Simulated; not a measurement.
# Hg2P2S6, r2SCAN: a self-consistent calculation at fixed positions

Program: an electronic-structure code (development build), plane waves with its own PAW datasets. The cell is a known structure type with other elements put in, at an estimated volume. It was generated, and needn't be a real material.

## Input

Lengths are in Å, energies in eV and positions fractional. Keys for the starting density, mixing and convergence are left out.

```yaml
crystal:
  lattice:
    - [3.146817, 5.450445, 0.0]
    - [-3.146817, 5.450445, 0.0]
    - [-3.146817, 1.816812, 6.569355]
  atoms:
    - { symbol: Hg, position: [0.3291, 0.3418, 0.9873] }
    - { symbol: Hg, position: [0.67128, 0.65744, 0.01394] }
    - { symbol: P, position: [0.0567, 0.8866, 0.17] }
    - { symbol: P, position: [0.9424, 0.1152, 0.8271] }
    - { symbol: S, position: [0.7651, 0.1362, 0.2603] }
    - { symbol: S, position: [0.0987, 0.5048, 0.2603] }
    - { symbol: S, position: [0.3965, 0.8384, 0.2603] }
    - { symbol: S, position: [0.2303, 0.8648, 0.7413] }
    - { symbol: S, position: [0.9049, 0.489, 0.7413] }
    - { symbol: S, position: [0.6061, 0.1636, 0.7413] }
kpoints:
  mp_grid: { grid: [4, 4, 3], shift: [0.0, 0.5, 0.0] }
magnetization:
  spin_polarized: false
scf:
  occupations: { method: gaussian, width: 0.0211 }
  lower_state_search: "off"
hamiltonian:
  pseudopotentials: { kind: paw }
  xc: r2scan
basis:
  ecutwfc: 500
```

## Result

- Free energy: -34611.3434 eV per cell, -3461.1343 eV per atom (its zero depends on the PAW datasets)
- Energy extrapolated to zero smearing: -34611.3434 eV per cell
- Valence electrons: 86
- k-points at the start of the run: 24
- Spin: not polarised

Electrons near each atom are the smooth valence density's integral over a sphere (radii in Å: Hg 1.40, P 1.39, S 1.32). The spheres may overlap, only waves up to 11 Å⁻¹ are summed, and the values aren't ionic charges.

| Atom | Electrons |
|---|---|
| Hg 1 | 18.48 |
| Hg 2 | 18.47 |
| P 3 | 5.29 |
| P 4 | 5.42 |
| S 5 | 5.37 |
| S 6 | 5.37 |
| S 7 | 5.37 |
| S 8 | 5.40 |
| S 9 | 5.40 |
| S 10 | 5.40 |

Long-wave Fourier components of the smooth valence density, as the integral over the cell of the density times exp(-iG·r), in electrons:

| h k l | d, Å | Re | Im |
|---|---|---|---|
| 0 0 1 | 6.569 | 37.4 | -0.09 |
| 0 1 1 | 5.253 | -8.34 | 0.04 |
| 1 0 0 | 5.253 | -8.34 | 0.03 |
| 1 1 0 | 5.253 | -8.34 | -0.03 |
| 0 1 0 | 4.769 | -11.5 | -0.29 |
| 1 0 -1 | 4.769 | -11.5 | -0.30 |
| 1 1 1 | 4.769 | -11.5 | 0.30 |
| 1 1 -1 | 3.655 | -12.2 | -0.26 |
| 1 0 1 | 3.655 | -12.2 | 0.26 |
| 0 1 2 | 3.655 | -12.2 | 0.26 |
| 0 0 2 | 3.285 | 6.69 | -0.07 |
| 0 1 -1 | 3.194 | -17.9 | -0.09 |
| 1 0 -2 | 3.194 | -17.9 | -0.10 |
| 1 1 2 | 3.194 | -17.9 | 0.10 |

This state isn't known to be the ground state.
